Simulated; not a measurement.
# K4H4O4Rh6Zr6Si6, r2SCAN: a self-consistent calculation at fixed positions

Program: an electronic-structure code (development build), plane waves with its own PAW datasets. The cell is a stack of two films. It was generated, and needn't be a real material.

## Input

Lengths are in Å, energies in eV and positions fractional. Keys for the starting density, mixing and convergence are left out.

```yaml
crystal:
  lattice:
    - [3.742832, 0.076888, -0.015705]
    - [-0.127095, -6.408578, 0.025505]
    - [-0.081835, -0.080399, 19.870656]
  atoms:
    - { symbol: K, position: [0.270176, 0.05558, 0.070063] }
    - { symbol: K, position: [0.770017, 0.851603, 0.208547] }
    - { symbol: K, position: [0.744473, 0.59472, 0.025423] }
    - { symbol: K, position: [0.241472, 0.332727, 0.247237] }
    - { symbol: H, position: [0.146567, 0.51361, 0.135936] }
    - { symbol: H, position: [0.646465, 0.384194, 0.144062] }
    - { symbol: H, position: [0.865999, 0.657649, 0.319211] }
    - { symbol: H, position: [0.353761, 0.792813, 0.30938] }
    - { symbol: O, position: [0.269375, 0.661153, 0.121971] }
    - { symbol: O, position: [0.753413, 0.239003, 0.148955] }
    - { symbol: O, position: [0.74873, 0.51476, 0.327445] }
    - { symbol: O, position: [0.23754, 0.931172, 0.301565] }
    - { symbol: Rh, position: [0.865321, 0.241838, 0.485935] }
    - { symbol: Rh, position: [0.842384, 0.74547, 0.789204] }
    - { symbol: Rh, position: [0.844047, 0.732359, 0.639737] }
    - { symbol: Rh, position: [0.85839, 0.256826, 0.934001] }
    - { symbol: Rh, position: [0.849418, 0.6292, 0.411845] }
    - { symbol: Rh, position: [0.852479, 0.102947, 0.710197] }
    - { symbol: Zr, position: [0.357573, 0.087225, 0.588772] }
    - { symbol: Zr, position: [0.3576, 0.578615, 0.886725] }
    - { symbol: Zr, position: [0.334354, 0.585336, 0.534605] }
    - { symbol: Zr, position: [0.369512, 0.079857, 0.836728] }
    - { symbol: Zr, position: [0.350922, 0.93925, 0.412466] }
    - { symbol: Zr, position: [0.335862, 0.441886, 0.716331] }
    - { symbol: Si, position: [0.320096, 0.36651, 0.416424] }
    - { symbol: Si, position: [0.362876, 0.861645, 0.714161] }
    - { symbol: Si, position: [0.844948, 0.869221, 0.514127] }
    - { symbol: Si, position: [0.845043, 0.368059, 0.811891] }
    - { symbol: Si, position: [0.831896, 0.354715, 0.612189] }
    - { symbol: Si, position: [0.845685, 0.866158, 0.912833] }
kpoints:
  mp_grid: { grid: [5, 3, 1], shift: [0.0, 0.5, 0.0] }
magnetization:
  spin_polarized: false
scf:
  occupations: { method: fermi_dirac }
  lower_state_search: "off"
hamiltonian:
  pseudopotentials: { kind: paw }
  xc: r2scan
basis:
  ecutwfc: 500
```

## Result

- Free energy: -76020.8573 eV per cell, -2534.0286 eV per atom (its zero depends on the PAW datasets)
- Energy extrapolated to zero smearing: -76020.6152 eV per cell
- Valence electrons: 262
- k-points at the start of the run: 8
- Spin: not polarised

Electrons near each atom are the smooth valence density's integral over a sphere (radii in Å: K 1.40, H 0.66, O 0.95, Rh 1.40, Zr 1.40, Si 1.40). The spheres may overlap, only waves up to 11 Å⁻¹ are summed, and the values aren't ionic charges.

| Atom | Electrons |
|---|---|
| K 1 | 7.87 |
| K 2 | 7.88 |
| K 3 | 7.98 |
| K 4 | 7.87 |
| H 5 | 0.85 |
| H 6 | 0.92 |
| H 7 | 1.00 |
| H 8 | 0.97 |
| O 9 | 5.72 |
| O 10 | 5.76 |
| O 11 | 5.89 |
| O 12 | 5.81 |
| Rh 13 | 16.54 |
| Rh 14 | 16.54 |
| Rh 15 | 16.45 |
| Rh 16 | 16.30 |
| Rh 17 | 16.86 |
| Rh 18 | 16.58 |
| Zr 19 | 10.14 |
| Zr 20 | 10.11 |
| Zr 21 | 10.10 |
| Zr 22 | 10.10 |
| Zr 23 | 10.03 |
| Zr 24 | 10.07 |
| Si 25 | 3.60 |
| Si 26 | 3.92 |
| Si 27 | 3.85 |
| Si 28 | 3.88 |
| Si 29 | 3.86 |
| Si 30 | 3.59 |

Long-wave Fourier components of the smooth valence density, as its integral over the cell times exp(-iG·r), in electrons:

| h k l | d, Å | Re | Im |
|---|---|---|---|
| 0 0 1 | 19.870 | -28.9 | 38.5 |
| 0 0 2 | 9.935 | -2.63 | 10.8 |
| 0 0 3 | 6.623 | -9.21 | -13.1 |
| 0 1 0 | 6.404 | -3.60 | 5.79 |
| 0 1 1 | 6.109 | 1.11 | -2.75 |
| 0 1 -1 | 6.082 | -1.51 | -17.3 |
| 0 1 2 | 5.402 | -13.2 | -24.9 |
| 0 1 -2 | 5.364 | -9.99 | -3.67 |
| 0 0 4 | 4.967 | -5.53 | 20.1 |
| 0 1 3 | 4.622 | 14.8 | 6.69 |
| 0 1 -3 | 4.586 | -16.8 | 10.1 |
| 0 0 5 | 3.974 | -9.04 | -5.34 |
| 0 1 4 | 3.940 | 20.2 | -24.1 |
| 0 1 -4 | 3.910 | -17.0 | -17.8 |

This state isn't known to be the ground state.
